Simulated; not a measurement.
# LiRhF6Pd2TmSn3, PBE: a self-consistent calculation at fixed positions

Program: an electronic-structure code (development build), plane waves with its own PAW datasets. The cell is a stack of two films. It was generated, and needn't be a real material.

## Input

Lengths are in Å, energies in eV and positions fractional. Keys for the starting density, mixing and convergence are left out.

```yaml
crystal:
  lattice:
    - [5.593185, -0.067223, -0.188748]
    - [-0.057287, 4.689483, 0.026648]
    - [-0.333394, 0.055233, 9.460314]
  atoms:
    - { symbol: Li, position: [0.28257, 0.899077, 0.247662] }
    - { symbol: Rh, position: [0.778304, 0.424834, 0.241895] }
    - { symbol: F, position: [0.745049, 0.255994, 0.0722] }
    - { symbol: F, position: [0.610243, 0.709098, 0.1931] }
    - { symbol: F, position: [0.454407, 0.232597, 0.295414] }
    - { symbol: F, position: [0.242414, 0.038945, 0.063611] }
    - { symbol: F, position: [0.967591, 0.096395, 0.292233] }
    - { symbol: F, position: [0.087383, 0.557854, 0.189201] }
    - { symbol: Pd, position: [0.658273, 0.671231, 0.850544] }
    - { symbol: Pd, position: [0.181812, 0.667135, 0.676821] }
    - { symbol: Tm, position: [0.689034, 0.686418, 0.499869] }
    - { symbol: Sn, position: [0.926716, 0.160792, 0.765404] }
    - { symbol: Sn, position: [0.163004, 0.163621, 0.502892] }
    - { symbol: Sn, position: [0.41952, 0.18753, 0.769961] }
kpoints:
  mp_grid: { grid: [3, 4, 2], shift: [0.0, 0.0, 0.0] }
magnetization:
  spin_polarized: false
scf:
  occupations: { method: fermi_dirac }
  lower_state_search: "off"
hamiltonian:
  pseudopotentials: { kind: paw }
  xc: pbe
basis:
  ecutwfc: 420
```

## Result

- Free energy: -56384.6136 eV per cell, -4027.4724 eV per atom (its zero depends on the PAW datasets)
- Energy extrapolated to zero smearing: -56384.3527 eV per cell
- Valence electrons: 163
- k-points at the start of the run: 14
- Spin: not polarised

Electrons near each atom are the smooth valence density's integral over a sphere (radii in Å: Li 1.40, Rh 1.40, F 0.96, Pd 1.40, Tm 1.40, Sn 1.40). The spheres may overlap, only waves up to 11 Å⁻¹ are summed, and the values aren't ionic charges.

| Atom | Electrons |
|---|---|
| Li 1 | 3.69 |
| Rh 2 | 17.59 |
| F 3 | 6.72 |
| F 4 | 6.86 |
| F 5 | 6.67 |
| F 6 | 6.60 |
| F 7 | 6.74 |
| F 8 | 6.68 |
| Pd 9 | 17.09 |
| Pd 10 | 17.26 |
| Tm 11 | 20.78 |
| Sn 12 | 12.25 |
| Sn 13 | 12.25 |
| Sn 14 | 12.29 |

Long-wave Fourier components of the smooth valence density, as its integral over the cell times exp(-iG·r), in electrons:

| h k l | d, Å | Re | Im |
|---|---|---|---|
| 0 0 1 | 9.443 | -14.6 | 4.87 |
| 1 0 0 | 5.582 | -0.28 | 18.9 |
| 1 0 -1 | 4.957 | -20.3 | 8.86 |
| 0 0 2 | 4.722 | -32.4 | -6.79 |
| 0 1 0 | 4.688 | -12.4 | 0.93 |
| 1 0 1 | 4.667 | 8.54 | 2.03 |
| 0 1 1 | 4.216 | -9.98 | -3.53 |
| 0 1 -1 | 4.182 | 15.6 | -16.3 |
| 1 0 -2 | 3.734 | 13.6 | 14.5 |
| 1 -1 0 | 3.632 | 19.7 | -12.2 |
| 1 1 0 | 3.549 | -8.44 | -36.7 |
| 1 0 2 | 3.489 | -22.7 | -10.9 |
| 1 -1 -1 | 3.452 | -6.07 | -11.2 |
| 1 1 -1 | 3.362 | 23.9 | 3.28 |

This state isn't known to be the ground state.
